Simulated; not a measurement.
# B2Fe2Ho, a composed functional: a self-consistent calculation at fixed positions

Program: an electronic-structure code (development build), plane waves with its own PAW datasets. The cell is disordered. It was generated, and needn't be a real material.

## Input

Lengths are in Å, energies in eV and positions fractional. Keys for the starting density, mixing and convergence are left out.

```yaml
crystal:
  lattice:
    - [3.430319, 0.219316, 0.710453]
    - [-0.348087, 3.920769, -0.482026]
    - [-0.208358, 0.202738, 4.521423]
  atoms:
    - { symbol: B, position: [0.26079, 0.239924, 0.015818] }
    - { symbol: B, position: [0.844939, 0.080606, 0.876094] }
    - { symbol: Fe, position: [0.393193, 0.739499, 0.965947] }
    - { symbol: Fe, position: [0.022088, 0.669671, 0.581837] }
    - { symbol: Ho, position: [0.577903, 0.140475, 0.428878] }
kpoints:
  mp_grid: { grid: [5, 5, 4], shift: [0.5, 0.5, 0.0] }
magnetization:
  spin_polarized: false
scf:
  occupations: { method: fermi_dirac, width: 0.0116 }
  lower_state_search: "off"
hamiltonian:
  pseudopotentials: { kind: paw }
  xc:
    exchange: { pbe: { weight: 1.0, kappa: 1.172, mu: 0.121 } }
    correlation: { pbe: { weight: 1.0, beta: 0.0662 } }
basis:
  ecutwfc: 420
```

## Result

- Free energy: -20383.0420 eV per cell, -4076.6084 eV per atom (its zero depends on the PAW datasets)
- Energy extrapolated to zero smearing: -20383.0357 eV per cell
- Valence electrons: 59
- k-points at the start of the run: 51
- Spin: not polarised

Electrons near each atom are the smooth valence density's integral over a sphere (radii in Å: B 1.15, Fe 1.40, Ho 1.40). The spheres may overlap, only waves up to 11 Å⁻¹ are summed, and the values aren't ionic charges.

| Atom | Electrons |
|---|---|
| B 1 | 2.98 |
| B 2 | 2.99 |
| Fe 3 | 16.18 |
| Fe 4 | 15.84 |
| Ho 5 | 19.37 |

Long-wave Fourier components of the smooth valence density, as its integral over the cell times exp(-iG·r), in electrons:

| h k l | d, Å | Re | Im |
|---|---|---|---|
| 0 0 1 | 4.463 | -10.1 | 3.56 |
| 0 1 0 | 3.952 | 4.81 | 9.27 |
| 1 0 0 | 3.462 | -9.78 | -2.66 |
| 0 1 -1 | 3.061 | 8.91 | 16.0 |
| 1 0 1 | 2.971 | -3.26 | -2.47 |
| 0 1 1 | 2.866 | -14.0 | 4.18 |
| 1 -1 0 | 2.654 | -22.6 | -3.55 |
| 1 1 0 | 2.557 | 0.77 | 14.2 |
| 1 0 -1 | 2.549 | -10.6 | -18.8 |
| 1 -1 1 | 2.467 | 9.86 | 20.1 |
| 1 1 1 | 2.292 | 12.2 | -22.7 |
| 0 0 2 | 2.231 | 20.4 | 4.55 |
| 1 1 -1 | 2.152 | 8.74 | -23.6 |
| 1 -1 -1 | 2.132 | 8.84 | 16.8 |

This state isn't known to be the ground state.
